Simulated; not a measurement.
# Ni2Cl4, PBE +U: a self-consistent calculation at fixed positions

Program: an electronic-structure code (development build), plane waves with its own PAW datasets. The cell is a known structure type with other elements put in, at an estimated volume. It was generated, and needn't be a real material.

## Input

Lengths are in Å, energies in eV and positions fractional. Keys for the starting density, mixing and convergence are left out.

```yaml
crystal:
  lattice:
    - [5.69023006, 0.0, 0.0]
    - [0.0, 5.69023006, 0.0]
    - [0.0, 0.0, 3.74048227]
  atoms:
    - { symbol: Ni, position: [0.0, 0.0, 0.0], spin: 2.0 }
    - { symbol: Ni, position: [0.5, 0.5, 0.5], spin: -2.0 }
    - { symbol: Cl, position: [0.304, 0.304, 0.0] }
    - { symbol: Cl, position: [0.696, 0.696, 0.0] }
    - { symbol: Cl, position: [0.804, 0.196, 0.5] }
    - { symbol: Cl, position: [0.196, 0.804, 0.5] }
kpoints:
  mp_grid: { grid: [3, 3, 5], shift: [0.5, 0.5, 0.0] }
magnetization:
  spin_polarized: true
scf:
  occupations: { method: fermi_dirac, width: 0.0953 }
hamiltonian:
  pseudopotentials: { kind: paw }
  xc: pbe
  hubbard:
    projectors: all-electron-ortho-atomic
    sites: [{ species: Ni, l: d, u_eff: 3.53 }]
basis:
  ecutwfc: 420
```

## Result

- Free energy: -15999.2232 eV per cell, -2666.5372 eV per atom (its zero depends on the PAW datasets)
- Energy extrapolated to zero smearing: -15999.2231 eV per cell
- Valence electrons: 64
- k-points at the start of the run: 12
- Spin: collinear
- Total spin moment of the cell: about 0.0 μB

Electrons near each atom are the smooth valence density's integral over a sphere (radii in Å: Ni 1.38, Cl 1.28). The spheres may overlap, only waves up to 11 Å⁻¹ are summed, and the values aren't ionic charges. The spin moments are the program's own, from other spheres that don't overlap.

| Atom | Electrons | Spin moment, μB |
|---|---|---|
| Ni 1 | 17.09 | 1.59 |
| Ni 2 | 17.09 | -1.59 |
| Cl 3 | 6.24 | -0.04 |
| Cl 4 | 6.24 | -0.04 |
| Cl 5 | 6.24 | 0.04 |
| Cl 6 | 6.24 | 0.04 |

Long-wave Fourier components of the smooth valence density, as its integral over the cell times exp(-iG·r), in electrons:

| h k l | d, Å | Re | Im |
|---|---|---|---|
| 1 1 0 | 4.024 | 31.9 | 0.00 |
| 1 -1 0 | 4.024 | 31.9 | 0.00 |
| 0 1 1 | 3.126 | 22.4 | 0.00 |
| 0 1 -1 | 3.126 | 22.4 | 0.00 |
| 1 0 1 | 3.126 | 22.4 | 0.00 |
| 1 0 -1 | 3.126 | 22.4 | 0.00 |
| 0 2 0 | 2.845 | 16.2 | 0.00 |
| 2 0 0 | 2.845 | 16.2 | 0.00 |
| 1 1 1 | 2.740 | -10.8 | 0.00 |
| 1 1 -1 | 2.740 | -10.8 | 0.00 |
| 1 -1 1 | 2.740 | 10.8 | 0.00 |
| 1 -1 -1 | 2.740 | 10.8 | 0.00 |
| 1 2 0 | 2.545 | 6.31 | 0.00 |
| 1 -2 0 | 2.545 | -6.31 | 0.00 |

This state isn't known to be the ground state.
